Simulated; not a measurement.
# P4Mg2Si2, a composed functional: a self-consistent calculation at fixed positions

Program: an electronic-structure code (development build), plane waves with its own PAW datasets. The cell is strained, with displaced atoms. It was generated, and needn't be a real material.

## Input

Lengths are in Å, energies in eV and positions fractional. Keys for the starting density, mixing and convergence are left out.

```yaml
crystal:
  lattice:
    - [0.039112, 5.902832, -0.040981]
    - [5.802191, 0.039112, 0.014828]
    - [2.907568, 3.007128, -5.124154]
  atoms:
    - { symbol: P, position: [0.363788, 0.396174, 0.757983] }
    - { symbol: P, position: [0.606811, 0.129051, 0.250778] }
    - { symbol: P, position: [0.866874, 0.857777, 0.759063] }
    - { symbol: P, position: [0.149176, 0.632896, 0.246872] }
    - { symbol: Mg, position: [0.509387, 0.515919, 0.989755] }
    - { symbol: Mg, position: [0.248393, 0.745493, 0.505988] }
    - { symbol: Si, position: [0.005694, 0.003035, 0.992907] }
    - { symbol: Si, position: [0.750167, 0.250816, 0.497732] }
kpoints:
  mp_grid: { grid: [2, 2, 2], shift: [0, 0, 0] }
magnetization:
  spin_polarized: false
scf:
  occupations: { method: fermi_dirac }
hamiltonian:
  pseudopotentials: { kind: paw }
  xc:
    exchange: pbe
    correlation: pbe
    exx: { coeff: 0.399, omega: 0.265 }
basis:
  ecutwfc: 420
```

## Result

The hybrid ran on the mesh above. Its free energy and density were then corrected to a 4×4×4 mesh, by adding the change that a PBE run showed between the two meshes.

- Free energy: -8147.9624 eV per cell, -1018.4953 eV per atom (its zero depends on the PAW datasets)
- Valence electrons: 48
- k-points at the start of the run: 8
- Spin: not polarised

Electrons near each atom are the smooth valence density's integral over a sphere (radii in Å: P 1.39, Mg 1.40, Si 1.40). The spheres may overlap, only waves up to 11 Å⁻¹ are summed, and the values aren't ionic charges.

| Atom | Electrons |
|---|---|
| P 1 | 4.55 |
| P 2 | 4.51 |
| P 3 | 4.59 |
| P 4 | 4.53 |
| Mg 5 | 9.48 |
| Mg 6 | 9.43 |
| Si 7 | 3.04 |
| Si 8 | 2.98 |

Long-wave Fourier components of the smooth valence density, as its integral over the cell times exp(-iG·r), in electrons:

| h k l | d, Å | Re | Im |
|---|---|---|---|
| 1 0 1 | 5.143 | -6.40 | 6.79 |
| 0 0 1 | 5.111 | 0.42 | 0.91 |
| 1 0 0 | 5.080 | -6.65 | -6.42 |
| 0 1 0 | 5.057 | -6.88 | 7.61 |
| 0 1 1 | 5.034 | -6.86 | -6.31 |
| 1 1 1 | 4.165 | -0.08 | -1.07 |
| 1 -1 0 | 4.110 | -0.01 | 0.76 |
| 1 1 2 | 3.239 | 16.7 | -8.94 |
| 1 -1 1 | 3.224 | 16.8 | 8.81 |
| 1 1 0 | 3.219 | 17.0 | 7.43 |
| 1 -1 -1 | 3.182 | 17.4 | -8.19 |
| 1 0 2 | 2.969 | -6.55 | -6.39 |
| 2 0 1 | 2.951 | 9.02 | -0.64 |
| 0 1 -1 | 2.945 | -5.46 | -4.78 |

This state isn't known to be the ground state.
